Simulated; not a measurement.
# VSc, PBE: a self-consistent calculation at fixed positions

Program: an electronic-structure code (development build), plane waves with its own PAW datasets. The cell is a known structure type with other elements put in, at an estimated volume. It was generated, and needn't be a real material.

## Input

Lengths are in Å, energies in eV and positions fractional. Keys for the starting density, mixing and convergence are left out.

```yaml
crystal:
  lattice:
    - [0.0, 2.56420082, 2.56420082]
    - [2.56420082, 0.0, 2.56420082]
    - [2.56420082, 2.56420082, 0.0]
  atoms:
    - { symbol: V, position: [0.0, 0.0, 0.0], spin: 2, spin_axis: [1.0, 0.0, 0.0] }
    - { symbol: Sc, position: [0.5, 0.5, 0.5] }
kpoints:
  mp_grid: { grid: [6, 6, 6], shift: [0.0, 0.0, 0.0] }
magnetization:
  noncollinear: true
  spin_orbit: false
  spin_spiral: { q: [0.5, 0.0, 0.0] }
scf:
  occupations: { method: fermi_dirac, width: 0.0593 }
hamiltonian:
  pseudopotentials: { kind: paw }
  xc: pbe
basis:
  ecutwfc: 420
```

## Result

- Free energy: -5045.8320 eV per cell, -2522.9160 eV per atom (its zero depends on the PAW datasets)
- Energy extrapolated to zero smearing: -5045.8095 eV per cell
- Valence electrons: 24
- k-points at the start of the run: 32
- Spin: spinor wavefunctions

Electrons near each atom are the smooth valence density's integral over a sphere (radii in Å: V 1.40, Sc 1.40). The spheres may overlap, only waves up to 11 Å⁻¹ are summed, and the values aren't ionic charges. The spin moments are the program's own, under a smooth weight round each atom that overlaps its neighbours', so an atom can show some of a neighbour's spin and they needn't add up to the total. Each is in the spiral's frame at its atom.

| Atom | Electrons | Spin moment (x, y, z), μB |
|---|---|---|
| V 1 | 12.30 | 1.61, 0.00, 0.00 |
| Sc 2 | 10.05 | 0.00, 0.00, 0.00 |

Long-wave Fourier components of the smooth valence density, as its integral over the cell times exp(-iG·r), in electrons:

| h k l | d, Å | Re | Im |
|---|---|---|---|
| 0 0 1 | 2.961 | 1.97 | 0.00 |
| 0 1 0 | 2.961 | 1.97 | 0.00 |
| 1 0 0 | 2.961 | 1.98 | 0.00 |
| 1 1 1 | 2.961 | 1.97 | 0.00 |
| 0 1 1 | 2.564 | 12.8 | 0.00 |
| 1 0 1 | 2.564 | 12.8 | 0.00 |
| 1 1 0 | 2.564 | 12.8 | 0.00 |
| 1 1 2 | 1.813 | 8.67 | 0.00 |
| 1 -1 0 | 1.813 | 8.69 | 0.00 |
| 0 1 -1 | 1.813 | 8.67 | 0.00 |
| 1 0 -1 | 1.813 | 8.69 | 0.00 |
| 1 2 1 | 1.813 | 8.67 | 0.00 |
| 2 1 1 | 1.813 | 8.69 | 0.00 |
| 0 2 1 | 1.546 | 1.42 | 0.00 |

This state isn't known to be the ground state.
